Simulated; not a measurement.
# Te2CuNi, PBE: a self-consistent calculation at fixed positions

Program: an electronic-structure code (development build), plane waves with its own PAW datasets. The cell is a known structure type with other elements put in, at an estimated volume. It was generated, and needn't be a real material.

## Input

Lengths are in Å, energies in eV and positions fractional. Keys for the starting density, mixing and convergence are left out.

```yaml
crystal:
  lattice:
    - [3.023134, 0.0, 0.0]
    - [0.0, 3.92426, 0.0]
    - [0.0, 0.0, 6.661553]
  atoms:
    - { symbol: Te, position: [0.5, 0.5, 0.779] }
    - { symbol: Cu, position: [0.5, 0.0, 0.539] }
    - { symbol: Ni, position: [0.0, 0.5, 0.462] }
    - { symbol: Te, position: [0.0, 0.0, 0.22] }
kpoints:
  mp_grid: { grid: [6, 5, 3], shift: [0.0, 0.0, 0.5] }
magnetization:
  spin_polarized: false
scf:
  occupations: { method: fermi_dirac, width: 0.045 }
  lower_state_search: "off"
hamiltonian:
  pseudopotentials: { kind: paw }
  xc: pbe
basis:
  ecutwfc: 420
```

## Result

- Free energy: -26424.7991 eV per cell, -6606.1998 eV per atom (its zero depends on the PAW datasets)
- Energy extrapolated to zero smearing: -26424.7914 eV per cell
- Valence electrons: 69
- k-points at the start of the run: 24
- Spin: not polarised

Electrons near each atom are the smooth valence density's integral over a sphere (radii in Å: Te 1.40, Cu 1.40, Ni 1.38). The spheres may overlap, only waves up to 11 Å⁻¹ are summed, and the values aren't ionic charges.

| Atom | Electrons |
|---|---|
| Te 1 | 14.22 |
| Cu 2 | 18.95 |
| Ni 3 | 17.92 |
| Te 4 | 14.20 |

Long-wave Fourier components of the smooth valence density, as its integral over the cell times exp(-iG·r), in electrons:

| h k l | d, Å | Re | Im |
|---|---|---|---|
| 0 0 1 | 6.662 | -28.5 | 0.35 |
| 0 1 0 | 3.924 | 0.93 | 0.00 |
| 0 1 1 | 3.381 | -0.81 | -13.1 |
| 0 1 -1 | 3.381 | -0.81 | 13.1 |
| 0 0 2 | 3.331 | 7.15 | -0.71 |
| 1 0 0 | 3.023 | -0.94 | 0.00 |
| 1 0 1 | 2.753 | 0.92 | -23.5 |
| 1 0 -1 | 2.753 | 0.92 | 23.5 |
| 0 1 2 | 2.539 | 0.78 | -17.8 |
| 0 1 -2 | 2.539 | 0.78 | 17.8 |
| 1 1 0 | 2.395 | -9.88 | 0.00 |
| 1 -1 0 | 2.395 | -9.88 | 0.00 |
| 1 1 1 | 2.254 | 25.8 | -0.29 |
| 1 1 -1 | 2.254 | 25.8 | 0.29 |

This state isn't known to be the ground state.
